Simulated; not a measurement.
# P2, PBE: a self-consistent calculation at fixed positions

Program: an electronic-structure code (development build), plane waves with its own PAW datasets. The cell is a known structure type with other elements put in, then strained and with its atoms displaced. It was generated, and needn't be a real material.

## Input

Lengths are in Å, energies in eV and positions fractional. Keys for the starting density, mixing and convergence are left out.

```yaml
crystal:
  lattice:
    - [0.015028, 2.379109, 2.409264]
    - [2.369243, 0.018856, 2.405435]
    - [2.411224, 2.417262, -0.023125]
  atoms:
    - { symbol: P, position: [0.933806, 0.084427, 0.984286] }
    - { symbol: P, position: [0.21055, 0.232269, 0.260264] }
kpoints:
  mp_grid: { grid: [7, 7, 6], shift: [0.5, 0.5, 0.0] }
magnetization:
  spin_polarized: false
scf:
  occupations: { method: fermi_dirac }
  lower_state_search: "off"
hamiltonian:
  pseudopotentials: { kind: paw }
  xc: pbe
basis:
  ecutwfc: 420
```

## Result

- Free energy: -1508.8378 eV per cell, -754.4189 eV per atom (its zero depends on the PAW datasets)
- Energy extrapolated to zero smearing: -1508.8189 eV per cell
- Valence electrons: 10
- k-points at the start of the run: 148
- Spin: not polarised

Electrons near each atom are the smooth valence density's integral over a sphere (radii in Å: P 1.39). The spheres may overlap, only waves up to 11 Å⁻¹ are summed, and the values aren't ionic charges.

| Atom | Electrons |
|---|---|
| P 1 | 5.68 |
| P 2 | 5.68 |

Long-wave Fourier components of the smooth valence density, as its integral over the cell times exp(-iG·r), in electrons:

| h k l | d, Å | Re | Im |
|---|---|---|---|
| 0 0 1 | 2.807 | 1.42 | -1.37 |
| 1 1 1 | 2.772 | 1.03 | 1.36 |
| 1 0 0 | 2.748 | 1.68 | -0.82 |
| 0 1 0 | 2.742 | 1.38 | -2.13 |
| 1 1 0 | 2.419 | 0.06 | -0.49 |
| 1 0 1 | 2.388 | -0.11 | 0.30 |
| 0 1 1 | 2.382 | -0.09 | -0.48 |
| 1 1 2 | 1.707 | -0.03 | 0.00 |
| 1 0 -1 | 1.707 | -0.02 | -0.01 |
| 2 1 1 | 1.693 | -0.07 | -0.03 |
| 1 2 1 | 1.688 | -0.05 | 0.00 |
| 1 -1 0 | 1.667 | -0.08 | -0.05 |
| 1 1 -1 | 1.466 | -0.32 | 0.26 |
| 1 0 2 | 1.456 | -0.16 | -0.37 |

This state isn't known to be the ground state.
